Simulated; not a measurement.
# ZrBr4Ag2Cs2, RPBE: a self-consistent calculation at fixed positions

Program: an electronic-structure code (development build), plane waves with its own PAW datasets. The cell is a known structure type with other elements put in, at an estimated volume. It was generated, and needn't be a real material.

## Input

Lengths are in Å, energies in eV and positions fractional. Keys for the starting density, mixing and convergence are left out.

```yaml
crystal:
  lattice:
    - [6.56008, 0.0, 0.0]
    - [3.28004, -7.642675, 0.0]
    - [0.0, 0.0, -6.57016]
  atoms:
    - { symbol: Zr, position: [0.0, 0.0, 0.0] }
    - { symbol: Br, position: [0.13618, 0.21242, 0.24098] }
    - { symbol: Br, position: [0.86382, 0.78758, 0.24098] }
    - { symbol: Br, position: [0.3486, 0.78758, 0.75902] }
    - { symbol: Br, position: [0.6514, 0.21242, 0.75902] }
    - { symbol: Ag, position: [0.0, 0.0, 0.5] }
    - { symbol: Ag, position: [0.5, 0.0, 0.0] }
    - { symbol: Cs, position: [0.5, 0.5, 0.2603] }
    - { symbol: Cs, position: [0.0, 0.5, 0.7397] }
kpoints:
  mp_grid: { grid: [3, 3, 3], shift: [0.0, 0.5, 0.5] }
magnetization:
  spin_polarized: false
scf:
  occupations: { method: fermi_dirac, width: 0.0141 }
  lower_state_search: "off"
hamiltonian:
  pseudopotentials: { kind: paw }
  xc: rpbe
basis:
  ecutwfc: 420
```

## Result

- Free energy: -41910.8774 eV per cell, -4656.7642 eV per atom (its zero depends on the PAW datasets)
- Energy extrapolated to zero smearing: -41910.8726 eV per cell
- Valence electrons: 96
- k-points at the start of the run: 8
- Spin: not polarised

Electrons near each atom are the smooth valence density's integral over a sphere (radii in Å: Zr 1.40, Br 1.40, Ag 1.40, Cs 1.40). The spheres may overlap, only waves up to 11 Å⁻¹ are summed, and the values aren't ionic charges.

| Atom | Electrons |
|---|---|
| Zr 1 | 9.97 |
| Br 2 | 6.11 |
| Br 3 | 6.11 |
| Br 4 | 6.11 |
| Br 5 | 6.11 |
| Ag 6 | 17.97 |
| Ag 7 | 17.96 |
| Cs 8 | 6.69 |
| Cs 9 | 6.69 |

Long-wave Fourier components of the smooth valence density, as its integral over the cell times exp(-iG·r), in electrons:

| h k l | d, Å | Re | Im |
|---|---|---|---|
| 0 1 0 | 7.643 | 37.2 | 0.00 |
| 0 0 1 | 6.570 | 10.5 | 0.00 |
| 1 0 0 | 6.028 | 10.6 | 0.00 |
| 1 1 0 | 6.028 | 10.6 | 0.00 |
| 0 1 1 | 4.982 | 9.86 | 0.00 |
| 0 1 -1 | 4.982 | 9.86 | 0.00 |
| 1 0 1 | 4.442 | -22.9 | -1.39 |
| 1 0 -1 | 4.442 | -22.9 | 1.39 |
| 1 1 1 | 4.442 | -22.9 | 1.39 |
| 1 1 -1 | 4.442 | -22.9 | -1.39 |
| 1 -1 0 | 4.024 | 7.39 | 0.00 |
| 1 2 0 | 4.024 | 7.39 | 0.00 |
| 0 2 0 | 3.821 | 31.1 | 0.00 |
| 1 2 1 | 3.432 | -20.7 | 20.5 |

This state isn't known to be the ground state.
